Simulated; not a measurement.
# CsSb4As3, a composed functional: a self-consistent calculation at fixed positions

Program: an electronic-structure code (development build), plane waves with its own PAW datasets. The cell is a known structure type with other elements put in, at an estimated volume. It was generated, and needn't be a real material.

## Input

Lengths are in Å, energies in eV and positions fractional. Keys for the starting density, mixing and convergence are left out.

```yaml
crystal:
  lattice:
    - [4.622569, 0.0, 0.0]
    - [0.0, 4.622569, 0.0]
    - [0.0, 0.0, 11.083275]
  atoms:
    - { symbol: Cs, position: [0.0, 0.0, 0.5] }
    - { symbol: Sb, position: [0.0, 0.5, 0.16323] }
    - { symbol: Sb, position: [0.5, 0.0, 0.16323] }
    - { symbol: Sb, position: [0.0, 0.5, 0.83677] }
    - { symbol: Sb, position: [0.5, 0.0, 0.83677] }
    - { symbol: As, position: [0.5, 0.5, 0.3015] }
    - { symbol: As, position: [0.5, 0.5, 0.6985] }
    - { symbol: As, position: [0.0, 0.0, 0.0] }
kpoints:
  mp_grid: { grid: [3, 3, 1], shift: [0, 0, 0] }
magnetization:
  spin_polarized: false
scf:
  occupations: { method: fermi_dirac }
hamiltonian:
  pseudopotentials: { kind: paw }
  xc: { preset: r2scan0, exx: 0.08 }
basis:
  ecutwfc: 500
```

## Result

The hybrid ran on the mesh above. Its free energy and density were then corrected to a 4×4×2 mesh, by adding the change that an r2SCAN run showed between the two meshes.

- Free energy: -46273.1904 eV per cell, -5784.1488 eV per atom (its zero depends on the PAW datasets)
- Valence electrons: 114
- k-points at the start of the run: 3
- Spin: not polarised

Electrons near each atom are the smooth valence density's integral over a sphere (radii in Å: Cs 1.40, Sb 1.40, As 1.40). The spheres may overlap, only waves up to 11 Å⁻¹ are summed, and the values aren't ionic charges.

| Atom | Electrons |
|---|---|
| Cs 1 | 6.66 |
| Sb 2 | 13.07 |
| Sb 3 | 13.07 |
| Sb 4 | 13.07 |
| Sb 5 | 13.07 |
| As 6 | 14.00 |
| As 7 | 14.00 |
| As 8 | 13.91 |

Long-wave Fourier components of the smooth valence density, as its integral over the cell times exp(-iG·r), in electrons:

| h k l | d, Å | Re | Im |
|---|---|---|---|
| 0 0 1 | 11.083 | 26.8 | 0.00 |
| 0 0 2 | 5.542 | -24.8 | 0.00 |
| 0 1 0 | 4.623 | -7.08 | 0.00 |
| 1 0 0 | 4.623 | -7.08 | 0.00 |
| 0 1 1 | 4.266 | 14.8 | 0.00 |
| 0 1 -1 | 4.266 | 14.8 | 0.00 |
| 1 0 1 | 4.266 | 14.8 | 0.00 |
| 1 0 -1 | 4.266 | 14.8 | 0.00 |
| 0 0 3 | 3.694 | -15.1 | 0.00 |
| 0 1 2 | 3.550 | 32.7 | 0.00 |
| 0 1 -2 | 3.550 | 32.7 | 0.00 |
| 1 0 2 | 3.550 | 32.7 | 0.00 |
| 1 0 -2 | 3.550 | 32.7 | 0.00 |
| 1 1 0 | 3.269 | -2.66 | 0.00 |

This state isn't known to be the ground state.
